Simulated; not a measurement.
# Fe4S8, r2SCAN: a self-consistent calculation at fixed positions

Program: an electronic-structure code (development build), plane waves with its own PAW datasets. The cell is a known structure type with other elements put in, then strained and with its atoms displaced. It was generated, and needn't be a real material.

## Input

Lengths are in Å, energies in eV and positions fractional. Keys for the starting density, mixing and convergence are left out.

```yaml
crystal:
  lattice:
    - [5.695209, -0.013485, 0.006331]
    - [-0.013485, 5.751984, -0.017352]
    - [0.006331, -0.017352, 5.697806]
  atoms:
    - { symbol: Fe, position: [0.009757, 0.022358, 0.987003] }
    - { symbol: Fe, position: [0.499785, 0.999178, 0.487157] }
    - { symbol: Fe, position: [0.494799, 0.496451, 0.006132] }
    - { symbol: Fe, position: [0.007742, 0.490639, 0.482356] }
    - { symbol: S, position: [0.389489, 0.37974, 0.379339] }
    - { symbol: S, position: [0.094567, 0.615486, 0.881605] }
    - { symbol: S, position: [0.879245, 0.119618, 0.6047] }
    - { symbol: S, position: [0.621602, 0.867405, 0.103282] }
    - { symbol: S, position: [0.623921, 0.610042, 0.577927] }
    - { symbol: S, position: [0.918947, 0.409354, 0.090241] }
    - { symbol: S, position: [0.103125, 0.903248, 0.380296] }
    - { symbol: S, position: [0.385006, 0.11199, 0.894139] }
kpoints:
  mp_grid: { grid: [3, 3, 3], shift: [0.5, 0.0, 0.5] }
magnetization:
  spin_polarized: false
scf:
  occupations: { method: fermi_dirac }
  lower_state_search: "off"
hamiltonian:
  pseudopotentials: { kind: paw }
  xc: r2scan
basis:
  ecutwfc: 500
```

## Result

- Free energy: -25193.3787 eV per cell, -2099.4482 eV per atom (its zero depends on the PAW datasets)
- Energy extrapolated to zero smearing: -25193.3768 eV per cell
- Valence electrons: 112
- k-points at the start of the run: 14
- Spin: not polarised

Electrons near each atom are the smooth valence density's integral over a sphere (radii in Å: Fe 1.40, S 1.32). The spheres may overlap, only waves up to 11 Å⁻¹ are summed, and the values aren't ionic charges.

| Atom | Electrons |
|---|---|
| Fe 1 | 15.86 |
| Fe 2 | 15.77 |
| Fe 3 | 15.72 |
| Fe 4 | 15.86 |
| S 5 | 5.47 |
| S 6 | 5.62 |
| S 7 | 5.43 |
| S 8 | 5.36 |
| S 9 | 5.39 |
| S 10 | 5.67 |
| S 11 | 5.39 |
| S 12 | 5.39 |

Long-wave Fourier components of the smooth valence density, as the integral over the cell of the density times exp(-iG·r), in electrons:

| h k l | d, Å | Re | Im |
|---|---|---|---|
| 0 1 0 | 5.752 | -0.57 | -2.85 |
| 0 0 1 | 5.698 | 0.22 | -2.79 |
| 1 0 0 | 5.695 | 1.19 | -1.60 |
| 0 1 -1 | 4.060 | -1.15 | -2.89 |
| 1 -1 0 | 4.056 | 1.01 | 2.03 |
| 1 1 0 | 4.037 | -2.17 | -2.30 |
| 0 1 1 | 4.036 | 0.07 | 1.29 |
| 1 0 1 | 4.032 | 0.25 | 0.33 |
| 1 0 -1 | 4.024 | 1.29 | -3.20 |
| 1 -1 1 | 3.314 | 37.9 | 0.72 |
| 1 1 -1 | 3.298 | 36.3 | -3.98 |
| 1 -1 -1 | 3.296 | 37.2 | -1.23 |
| 1 1 1 | 3.290 | 36.5 | 1.37 |
| 0 2 0 | 2.876 | 47.1 | -1.47 |

This state isn't known to be the ground state. Spin polarisation was switched off, and a magnetic state may lie much lower.
